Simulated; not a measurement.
# As2S2Zr2, a composed functional: a self-consistent calculation at fixed positions

Program: an electronic-structure code (development build), plane waves with its own PAW datasets. The cell is a known structure type with other elements put in, at an estimated volume. It was generated, and needn't be a real material.

## Input

Lengths are in Å, energies in eV and positions fractional. Keys for the starting density, mixing and convergence are left out.

```yaml
crystal:
  lattice:
    - [3.735834, 0.0, 0.0]
    - [0.0, 3.735834, 0.0]
    - [0.0, 0.0, 7.85548]
  atoms:
    - { symbol: As, position: [0.0, 0.0, 0.0] }
    - { symbol: As, position: [0.5, 0.5, 0.0] }
    - { symbol: S, position: [0.5, 0.0, 0.6315] }
    - { symbol: S, position: [0.0, 0.5, 0.3685] }
    - { symbol: Zr, position: [0.5, 0.0, 0.2696] }
    - { symbol: Zr, position: [0.0, 0.5, 0.7304] }
kpoints:
  mp_grid: { grid: [5, 5, 3], shift: [0.0, 0.0, 0.5] }
magnetization:
  spin_polarized: false
scf:
  occupations: { method: fermi_dirac }
  lower_state_search: "off"
hamiltonian:
  pseudopotentials: { kind: paw }
  xc: { exchange: { slater: 0.67, rpw86: 0.33 }, correlation: lyp }
basis:
  ecutwfc: 420
```

## Result

- Free energy: -19518.3213 eV per cell, -3253.0535 eV per atom (its zero depends on the PAW datasets)
- Energy extrapolated to zero smearing: -19518.2859 eV per cell
- Valence electrons: 66
- k-points at the start of the run: 12
- Spin: not polarised

Electrons near each atom are the smooth valence density's integral over a sphere (radii in Å: As 1.40, S 1.32, Zr 1.40). The spheres may overlap, only waves up to 11 Å⁻¹ are summed, and the values aren't ionic charges.

| Atom | Electrons |
|---|---|
| As 1 | 14.35 |
| As 2 | 14.35 |
| S 3 | 5.39 |
| S 4 | 5.39 |
| Zr 5 | 9.99 |
| Zr 6 | 9.99 |

Long-wave Fourier components of the smooth valence density, as its integral over the cell times exp(-iG·r), in electrons:

| h k l | d, Å | Re | Im |
|---|---|---|---|
| 0 0 1 | 7.856 | 18.2 | 0.00 |
| 0 0 2 | 3.928 | 7.91 | 0.00 |
| 0 1 1 | 3.374 | 0.00 | -8.61 |
| 0 1 -1 | 3.374 | 0.00 | 8.61 |
| 1 0 1 | 3.374 | 0.00 | 8.61 |
| 1 0 -1 | 3.374 | 0.00 | -8.61 |
| 0 1 2 | 2.707 | 0.00 | -1.93 |
| 0 1 -2 | 2.707 | 0.00 | 1.93 |
| 1 0 2 | 2.707 | 0.00 | 1.93 |
| 1 0 -2 | 2.707 | 0.00 | -1.93 |
| 1 1 0 | 2.642 | 4.35 | 0.00 |
| 1 -1 0 | 2.642 | 4.35 | 0.00 |
| 0 0 3 | 2.619 | 24.8 | 0.00 |
| 1 1 1 | 2.504 | 21.3 | 0.00 |

This state isn't known to be the ground state.
